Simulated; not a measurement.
# Li4Mn2Si2O8, PBE: a self-consistent calculation at fixed positions

Program: an electronic-structure code (development build), plane waves with its own PAW datasets. The cell is disordered. It was generated, and needn't be a real material.

## Input

Lengths are in Å, energies in eV and positions fractional. Keys for the starting density, mixing and convergence are left out.

```yaml
crystal:
  lattice:
    - [5.145838, 1.395432, 0.021157]
    - [0.710134, 5.963454, -0.176372]
    - [-0.767561, 0.214657, 6.498769]
  atoms:
    - { symbol: Li, position: [0.008701, 0.56606, 0.159187] }
    - { symbol: Li, position: [0.649209, 0.156024, 0.07634] }
    - { symbol: Li, position: [0.296068, 0.366841, 0.755731] }
    - { symbol: Li, position: [0.777397, 0.395303, 0.738687] }
    - { symbol: Mn, position: [0.165783, 0.098364, 0.027737] }
    - { symbol: Mn, position: [0.891146, 0.806533, 0.786361] }
    - { symbol: Si, position: [0.061312, 0.257169, 0.437119] }
    - { symbol: Si, position: [0.898333, 0.930664, 0.406421] }
    - { symbol: O, position: [0.42967, 0.888024, 0.776004] }
    - { symbol: O, position: [0.553056, 0.747494, 0.081637] }
    - { symbol: O, position: [0.259971, 0.783359, 0.256086] }
    - { symbol: O, position: [0.470107, 0.400627, 0.345292] }
    - { symbol: O, position: [0.494707, 0.126294, 0.479796] }
    - { symbol: O, position: [0.671598, 0.590467, 0.364901] }
    - { symbol: O, position: [0.343188, 0.897912, 0.500245] }
    - { symbol: O, position: [0.257397, 0.631307, 0.50514] }
kpoints:
  mp_grid: { grid: [4, 3, 3], shift: [0.0, 0.0, 0.5] }
magnetization:
  spin_polarized: false
scf:
  occupations: { method: fermi_dirac }
  lower_state_search: "off"
hamiltonian:
  pseudopotentials: { kind: paw }
  xc: pbe
basis:
  ecutwfc: 420
```

## Result

- Free energy: -14396.6462 eV per cell, -899.7904 eV per atom (its zero depends on the PAW datasets)
- Energy extrapolated to zero smearing: -14396.3195 eV per cell
- Valence electrons: 98
- k-points at the start of the run: 19
- Spin: not polarised

Electrons near each atom are the smooth valence density's integral over a sphere (radii in Å: Li 1.40, Mn 1.40, Si 1.40, O 0.95). The spheres may overlap, only waves up to 11 Å⁻¹ are summed, and the values aren't ionic charges.

| Atom | Electrons |
|---|---|
| Li 1 | 2.88 |
| Li 2 | 2.69 |
| Li 3 | 2.77 |
| Li 4 | 2.61 |
| Mn 5 | 14.04 |
| Mn 6 | 13.92 |
| Si 7 | 3.22 |
| Si 8 | 3.28 |
| O 9 | 5.36 |
| O 10 | 5.30 |
| O 11 | 5.44 |
| O 12 | 5.35 |
| O 13 | 5.47 |
| O 14 | 5.35 |
| O 15 | 5.41 |
| O 16 | 5.44 |

Long-wave Fourier components of the smooth valence density, as its integral over the cell times exp(-iG·r), in electrons:

| h k l | d, Å | Re | Im |
|---|---|---|---|
| 0 0 1 | 6.511 | -3.09 | -2.30 |
| 0 1 0 | 5.570 | 13.9 | 16.3 |
| 1 0 0 | 4.918 | -4.97 | -12.6 |
| 1 1 0 | 4.651 | -1.58 | -8.58 |
| 0 1 1 | 4.296 | 4.35 | 5.66 |
| 0 1 -1 | 4.173 | 17.5 | -11.1 |
| 1 0 -1 | 4.138 | 20.2 | -9.13 |
| 1 1 -1 | 3.925 | 4.09 | -1.08 |
| 1 0 1 | 3.741 | 5.27 | 10.2 |
| 1 1 1 | 3.659 | -16.5 | -21.7 |
| 0 0 2 | 3.256 | 2.99 | 6.84 |
| 1 -1 0 | 3.148 | 7.45 | -10.2 |
| 1 2 0 | 2.942 | -6.76 | -7.46 |
| 1 -1 -1 | 2.932 | 12.6 | -1.44 |

This state isn't known to be the ground state.
